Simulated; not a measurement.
# ScAu, PBE: a self-consistent calculation at fixed positions

Program: an electronic-structure code (development build), plane waves with its own PAW datasets. The cell is strained, with displaced atoms. It was generated, and needn't be a real material.

## Input

Lengths are in Å, energies in eV and positions fractional. Keys for the starting density, mixing and convergence are left out.

```yaml
crystal:
  lattice:
    - [3.417904, 0.056129, -0.036652]
    - [0.056129, 3.464405, -0.032521]
    - [-0.036652, -0.032521, 3.294375]
  atoms:
    - { symbol: Sc, position: [0.500769, 0.519156, 0.549529] }
    - { symbol: Au, position: [0.05519, 0.978798, 0.117566] }
kpoints:
  mp_grid: { grid: [5, 5, 6], shift: [0.0, 0.0, 0.5] }
magnetization:
  spin_polarized: false
scf:
  occupations: { method: gaussian, width: 0.0457 }
  lower_state_search: "off"
hamiltonian:
  pseudopotentials: { kind: paw }
  xc: pbe
basis:
  ecutwfc: 420
```

## Result

- Free energy: -15286.6138 eV per cell, -7643.3069 eV per atom (its zero depends on the PAW datasets)
- Energy extrapolated to zero smearing: -15286.6138 eV per cell
- Valence electrons: 30
- k-points at the start of the run: 75
- Spin: not polarised

Electrons near each atom are the smooth valence density's integral over a sphere (radii in Å: Sc 1.40, Au 1.40). The spheres may overlap, only waves up to 11 Å⁻¹ are summed, and the values aren't ionic charges.

| Atom | Electrons |
|---|---|
| Sc 1 | 9.57 |
| Au 2 | 17.96 |

Long-wave Fourier components of the smooth valence density, as its integral over the cell times exp(-iG·r), in electrons:

| h k l | d, Å | Re | Im |
|---|---|---|---|
| 0 1 0 | 3.463 | 6.03 | 2.62 |
| 1 0 0 | 3.416 | 5.26 | -4.43 |
| 0 0 1 | 3.293 | 2.89 | -6.49 |
| 1 1 0 | 2.472 | 14.5 | -2.67 |
| 0 1 -1 | 2.409 | 10.9 | 8.02 |
| 1 0 -1 | 2.397 | 13.3 | 5.02 |
| 1 -1 0 | 2.393 | 13.1 | -3.65 |
| 0 1 1 | 2.364 | 11.9 | -7.20 |
| 1 0 1 | 2.346 | 8.83 | -9.41 |
| 1 1 -1 | 2.005 | 1.96 | 2.74 |
| 1 1 1 | 1.950 | 0.24 | -3.73 |
| 1 -1 -1 | 1.938 | 2.77 | 0.05 |
| 1 -1 1 | 1.934 | -1.60 | -5.37 |
| 0 2 0 | 1.731 | 8.24 | 0.65 |

This state isn't known to be the ground state.
